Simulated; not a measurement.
# Al2HgS4, PBE with spin-orbit coupling: a self-consistent calculation at fixed positions

Program: an electronic-structure code (development build), plane waves with its own PAW datasets. The cell is strained, with displaced atoms. It was generated, and needn't be a real material.

## Input

Lengths are in Å, energies in eV and positions fractional. Keys for the starting density, mixing and convergence are left out.

```yaml
crystal:
  lattice:
    - [-0.042748, 5.417782, 0.066385]
    - [5.486168, -0.042748, -0.014623]
    - [2.73538, 2.625462, -5.15741]
  atoms:
    - { symbol: Al, position: [0.50153, 0.4932, 0.016976] }
    - { symbol: Hg, position: [0.016013, 0.012126, 0.001462] }
    - { symbol: Al, position: [0.762458, 0.254403, 0.493941] }
    - { symbol: S, position: [0.39237, 0.444074, 0.705406] }
    - { symbol: S, position: [0.612134, 0.116186, 0.293306] }
    - { symbol: S, position: [0.865598, 0.859323, 0.72175] }
    - { symbol: S, position: [0.15659, 0.609085, 0.262598] }
kpoints:
  mp_grid: { grid: [4, 4, 4], shift: [0.0, 0.0, 0.5] }
magnetization:
  noncollinear: true
  spin_orbit: true
scf:
  occupations: { method: fermi_dirac }
hamiltonian:
  pseudopotentials: { kind: paw_fr }
  xc: pbe
basis:
  ecutwfc: 420
```

## Result

- Free energy: -18542.5892 eV per cell, -2648.9413 eV per atom (its zero depends on the PAW datasets)
- Energy extrapolated to zero smearing: -18542.5892 eV per cell
- Valence electrons: 50
- k-points at the start of the run: 32
- Spin: spinor wavefunctions, with every site's spin moment under 0.01 μB

Electrons near each atom are the smooth valence density's integral over a sphere (radii in Å: Al 1.40, Hg 1.40, S 1.32). The spheres may overlap, only waves up to 11 Å⁻¹ are summed, and the values aren't ionic charges.

| Atom | Electrons |
|---|---|
| Al 1 | 2.34 |
| Hg 2 | 18.63 |
| Al 3 | 2.45 |
| S 4 | 5.31 |
| S 5 | 5.48 |
| S 6 | 5.42 |
| S 7 | 5.46 |

Long-wave Fourier components of the smooth valence density, as its integral over the cell times exp(-iG·r), in electrons:

| h k l | d, Å | Re | Im |
|---|---|---|---|
| 0 0 1 | 5.182 | 13.0 | -0.41 |
| 0 1 1 | 4.859 | 12.9 | -0.41 |
| 1 0 0 | 4.848 | 13.5 | -0.48 |
| 0 1 0 | 4.838 | 13.3 | -0.99 |
| 1 0 1 | 4.753 | 14.3 | -2.97 |
| 1 -1 0 | 3.885 | 14.7 | 1.70 |
| 1 1 1 | 3.824 | 14.6 | -4.16 |
| 1 -1 -1 | 3.140 | 13.8 | -11.4 |
| 1 1 0 | 3.097 | 14.5 | 8.48 |
| 1 -1 1 | 3.078 | 13.5 | 9.90 |
| 1 1 2 | 3.057 | 13.0 | -12.8 |
| 1 0 -1 | 2.945 | 13.3 | -1.88 |
| 0 1 2 | 2.930 | 13.5 | -1.25 |
| 0 1 -1 | 2.917 | 13.0 | 0.20 |

This state isn't known to be the ground state.
